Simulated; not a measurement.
# Pb2Ti2O6, r2SCAN: a self-consistent calculation at fixed positions

Program: an electronic-structure code (development build), plane waves with its own PAW datasets. The cell matches entry 2107533 of the Crystallography Open Database, at 0.984 times its volume per atom.

## Input

Lengths are in Å, energies in eV and positions fractional. Keys for the starting density, mixing and convergence are left out.

```yaml
crystal:
  lattice:
    - [3.94900628, 3.94900628, 0.0]
    - [0.0, 3.94900628, 3.94900628]
    - [3.94900628, 0.0, 3.94900628]
  atoms:
    - { symbol: Pb, position: [0.0, 0.0, 0.0] }
    - { symbol: Pb, position: [0.5, 0.5, 0.5] }
    - { symbol: Ti, position: [0.25, 0.25, 0.25] }
    - { symbol: Ti, position: [0.75, 0.75, 0.75] }
    - { symbol: O, position: [0.0, 0.5, 0.0] }
    - { symbol: O, position: [0.5, 0.0, 0.5] }
    - { symbol: O, position: [0.0, 0.0, 0.5] }
    - { symbol: O, position: [0.5, 0.5, 0.0] }
    - { symbol: O, position: [0.0, 0.5, 0.5] }
    - { symbol: O, position: [0.5, 0.0, 0.0] }
kpoints:
  mp_grid: { grid: [4, 4, 4], shift: [0.0, 0.0, 0.0] }
magnetization:
  spin_polarized: false
scf:
  occupations: { method: fermi_dirac }
hamiltonian:
  pseudopotentials: { kind: paw }
  xc: r2scan
basis:
  ecutwfc: 500
```

## Result

- Free energy: -32271.5138 eV per cell, -3227.1514 eV per atom (its zero depends on the PAW datasets)
- Energy extrapolated to zero smearing: -32271.5138 eV per cell
- Valence electrons: 88
- k-points at the start of the run: 8
- Spin: not polarised

Electrons near each atom are the smooth valence density's integral over a sphere (radii in Å: Pb 1.40, Ti 1.40, O 0.95). The spheres may overlap, only waves up to 11 Å⁻¹ are summed, and the values aren't ionic charges.

| Atom | Electrons |
|---|---|
| Pb 1 | 11.76 |
| Pb 2 | 11.76 |
| Ti 3 | 11.80 |
| Ti 4 | 11.80 |
| O 5 | 5.73 |
| O 6 | 5.73 |
| O 7 | 5.73 |
| O 8 | 5.73 |
| O 9 | 5.73 |
| O 10 | 5.73 |

Long-wave Fourier components of the smooth valence density, as its integral over the cell times exp(-iG·r), in electrons:

| h k l | d, Å | Re | Im |
|---|---|---|---|
| 0 1 1 | 3.949 | -8.70 | 0.00 |
| 1 0 1 | 3.949 | -8.70 | 0.00 |
| 1 1 0 | 3.949 | -8.70 | 0.00 |
| 0 1 -1 | 2.792 | 18.6 | 0.00 |
| 1 0 -1 | 2.792 | 18.6 | 0.00 |
| 1 1 2 | 2.792 | 18.6 | 0.00 |
| 1 2 1 | 2.792 | 18.6 | 0.00 |
| 1 -1 0 | 2.792 | 18.6 | 0.00 |
| 2 1 1 | 2.792 | 18.6 | 0.00 |
| 0 0 2 | 2.280 | 21.1 | 0.00 |
| 0 2 0 | 2.280 | 21.1 | 0.00 |
| 2 0 0 | 2.280 | 21.1 | 0.00 |
| 2 2 2 | 2.280 | 21.1 | 0.00 |
| 0 2 2 | 1.974 | 35.7 | 0.00 |

This state isn't known to be the ground state.
